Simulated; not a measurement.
# O6AuTm3, PBE: a self-consistent calculation at fixed positions

Program: an electronic-structure code (development build), plane waves with its own PAW datasets. The cell is a known structure type with other elements put in, then strained and with its atoms displaced. It was generated, and needn't be a real material.

## Input

Lengths are in Å, energies in eV and positions fractional. Keys for the starting density, mixing and convergence are left out.

```yaml
crystal:
  lattice:
    - [3.750092, -0.065112, -0.04402]
    - [-0.2058, 5.603707, -0.044244]
    - [-1.690043, -0.120242, 6.576471]
  atoms:
    - { symbol: O, position: [0.143731, 0.79629, 0.794301] }
    - { symbol: O, position: [0.863847, 0.193958, 0.200541] }
    - { symbol: Au, position: [0.988412, 0.998277, 0.997959] }
    - { symbol: Tm, position: [0.001692, 0.010469, 0.483282] }
    - { symbol: O, position: [0.189059, 0.295164, 0.891201] }
    - { symbol: O, position: [0.849196, 0.707638, 0.118211] }
    - { symbol: Tm, position: [0.395021, 0.472765, 0.229641] }
    - { symbol: Tm, position: [0.612859, 0.521678, 0.762537] }
    - { symbol: O, position: [0.496, 0.74337, 0.482786] }
    - { symbol: O, position: [0.542746, 0.266308, 0.522439] }
kpoints:
  mp_grid: { grid: [5, 3, 3], shift: [0.0, 0.0, 0.5] }
magnetization:
  spin_polarized: false
scf:
  occupations: { method: fermi_dirac }
  lower_state_search: "off"
hamiltonian:
  pseudopotentials: { kind: paw }
  xc: pbe
basis:
  ecutwfc: 420
```

## Result

- Free energy: -55295.6216 eV per cell, -5529.5622 eV per atom (its zero depends on the PAW datasets)
- Energy extrapolated to zero smearing: -55294.9824 eV per cell
- Valence electrons: 124
- k-points at the start of the run: 23
- Spin: not polarised

Electrons near each atom are the smooth valence density's integral over a sphere (radii in Å: O 0.95, Au 1.40, Tm 1.40). The spheres may overlap, only waves up to 11 Å⁻¹ are summed, and the values aren't ionic charges.

| Atom | Electrons |
|---|---|
| O 1 | 5.64 |
| O 2 | 5.75 |
| Au 3 | 18.43 |
| Tm 4 | 20.87 |
| O 5 | 5.65 |
| O 6 | 5.67 |
| Tm 7 | 20.90 |
| Tm 8 | 20.95 |
| O 9 | 5.66 |
| O 10 | 5.70 |

Long-wave Fourier components of the smooth valence density, as its integral over the cell times exp(-iG·r), in electrons:

| h k l | d, Å | Re | Im |
|---|---|---|---|
| 0 0 1 | 6.555 | 1.11 | -1.84 |
| 0 1 0 | 5.597 | -3.70 | -1.65 |
| 0 1 -1 | 4.324 | -0.59 | 3.06 |
| 0 1 1 | 4.192 | -15.3 | -1.45 |
| 1 0 0 | 3.615 | 4.78 | 1.92 |
| 1 0 -1 | 3.587 | 17.4 | 1.17 |
| 0 0 2 | 3.277 | -0.95 | 1.55 |
| 1 -1 0 | 3.124 | 56.5 | 0.05 |
| 1 -1 -1 | 3.080 | -17.6 | 2.21 |
| 1 1 -1 | 2.963 | -28.1 | 5.17 |
| 1 1 0 | 2.957 | 49.3 | 0.50 |
| 0 1 -2 | 2.868 | 51.5 | -5.73 |
| 1 0 1 | 2.865 | -1.48 | -2.97 |
| 1 0 -2 | 2.822 | 28.8 | -3.13 |

This state isn't known to be the ground state.
